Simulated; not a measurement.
# Os4Li2, PBE: a self-consistent calculation at fixed positions

Program: an electronic-structure code (development build), plane waves with its own PAW datasets. The cell is a known structure type with other elements put in, at an estimated volume. It was generated, and needn't be a real material.

## Input

Lengths are in Å, energies in eV and positions fractional. Keys for the starting density, mixing and convergence are left out.

```yaml
crystal:
  lattice:
    - [0.0, 3.414873, 3.414873]
    - [3.414873, 0.0, 3.414873]
    - [3.414873, 3.414873, 0.0]
  atoms:
    - { symbol: Os, position: [0.625, 0.625, 0.625] }
    - { symbol: Os, position: [0.125, 0.625, 0.625] }
    - { symbol: Os, position: [0.625, 0.625, 0.125] }
    - { symbol: Os, position: [0.625, 0.125, 0.625] }
    - { symbol: Li, position: [0.0, 0.0, 0.0] }
    - { symbol: Li, position: [0.25, 0.25, 0.25] }
kpoints:
  mp_grid: { grid: [5, 5, 5], shift: [0.0, 0.0, 0.0] }
magnetization:
  spin_polarized: false
scf:
  occupations: { method: fermi_dirac, width: 0.0147 }
  lower_state_search: "off"
hamiltonian:
  pseudopotentials: { kind: paw }
  xc: pbe
basis:
  ecutwfc: 420
```

## Result

- Free energy: -45942.0013 eV per cell, -7657.0002 eV per atom (its zero depends on the PAW datasets)
- Energy extrapolated to zero smearing: -45942.0003 eV per cell
- Valence electrons: 70
- k-points at the start of the run: 10
- Spin: not polarised

Electrons near each atom are the smooth valence density's integral over a sphere (radii in Å: Os 1.40, Li 1.40). The spheres may overlap, only waves up to 11 Å⁻¹ are summed, and the values aren't ionic charges.

| Atom | Electrons |
|---|---|
| Os 1 | 15.72 |
| Os 2 | 15.72 |
| Os 3 | 15.72 |
| Os 4 | 15.72 |
| Li 5 | 3.17 |
| Li 6 | 3.17 |

Long-wave Fourier components of the smooth valence density, as its integral over the cell times exp(-iG·r), in electrons:

| h k l | d, Å | Re | Im |
|---|---|---|---|
| 0 0 1 | 3.943 | -13.8 | 13.8 |
| 0 1 0 | 3.943 | -13.8 | 13.8 |
| 1 0 0 | 3.943 | -13.8 | 13.8 |
| 1 1 1 | 3.943 | -13.8 | -13.8 |
| 0 1 -1 | 2.415 | 3.31 | 0.00 |
| 1 0 -1 | 2.415 | 3.31 | 0.00 |
| 1 1 2 | 2.415 | 3.31 | 0.00 |
| 1 -1 0 | 2.415 | 3.31 | 0.00 |
| 1 2 1 | 2.415 | 3.31 | 0.00 |
| 2 1 1 | 2.415 | 3.31 | 0.00 |
| 0 1 2 | 2.059 | 9.08 | 9.08 |
| 0 2 1 | 2.059 | 9.08 | 9.08 |
| 1 0 2 | 2.059 | 9.08 | 9.08 |
| 1 1 -1 | 2.059 | 9.08 | -9.08 |

This state isn't known to be the ground state.
